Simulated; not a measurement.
# WTl, a composed functional: a self-consistent calculation at fixed positions

Program: an electronic-structure code (development build), plane waves with its own PAW datasets. The cell is a known structure type with other elements put in, at an estimated volume. It was generated, and needn't be a real material.

## Input

Lengths are in Å, energies in eV and positions fractional. Keys for the starting density, mixing and convergence are left out.

```yaml
crystal:
  lattice:
    - [3.65597603, 0.0, 0.0]
    - [-1.82798802, 3.16617355, 0.0]
    - [0.0, 0.0, 3.56652941]
  atoms:
    - { symbol: W, position: [0.0, 0.0, 0.0] }
    - { symbol: Tl, position: [0.66667, 0.33333, 0.5] }
kpoints:
  mp_grid: { grid: [6, 6, 5], shift: [0.0, 0.0, 0.0] }
magnetization:
  spin_polarized: false
scf:
  occupations: { method: fermi_dirac, width: 0.0367 }
  lower_state_search: "off"
hamiltonian:
  pseudopotentials: { kind: paw }
  xc: { exchange: { slater: 0.89, b88: 0.11 }, correlation: lyp }
basis:
  ecutwfc: 420
```

## Result

- Free energy: -21153.0724 eV per cell, -10576.5362 eV per atom (its zero depends on the PAW datasets)
- Energy extrapolated to zero smearing: -21153.0659 eV per cell
- Valence electrons: 27
- k-points at the start of the run: 21
- Spin: not polarised

Electrons near each atom are the smooth valence density's integral over a sphere (radii in Å: W 1.40, Tl 1.40). The spheres may overlap, only waves up to 11 Å⁻¹ are summed, and the values aren't ionic charges.

| Atom | Electrons |
|---|---|
| W 1 | 12.24 |
| Tl 2 | 11.72 |

Long-wave Fourier components of the smooth valence density, as its integral over the cell times exp(-iG·r), in electrons:

| h k l | d, Å | Re | Im |
|---|---|---|---|
| 0 0 1 | 3.567 | 0.47 | 0.00 |
| 1 0 0 | 3.166 | 4.08 | 6.28 |
| 1 -1 0 | 3.166 | 4.08 | -6.28 |
| 0 1 0 | 3.166 | 4.08 | -6.28 |
| 1 0 1 | 2.368 | 7.74 | -4.34 |
| 1 0 -1 | 2.368 | 7.74 | -4.34 |
| 1 -1 1 | 2.368 | 7.74 | 4.34 |
| 1 -1 -1 | 2.368 | 7.74 | 4.34 |
| 0 1 1 | 2.368 | 7.74 | 4.34 |
| 0 1 -1 | 2.368 | 7.74 | 4.34 |
| 1 1 0 | 1.828 | 6.40 | 0.00 |
| 1 -2 0 | 1.828 | 6.40 | 0.00 |
| 2 -1 0 | 1.828 | 6.40 | 0.00 |
| 0 0 2 | 1.783 | 5.92 | 0.00 |

This state isn't known to be the ground state.
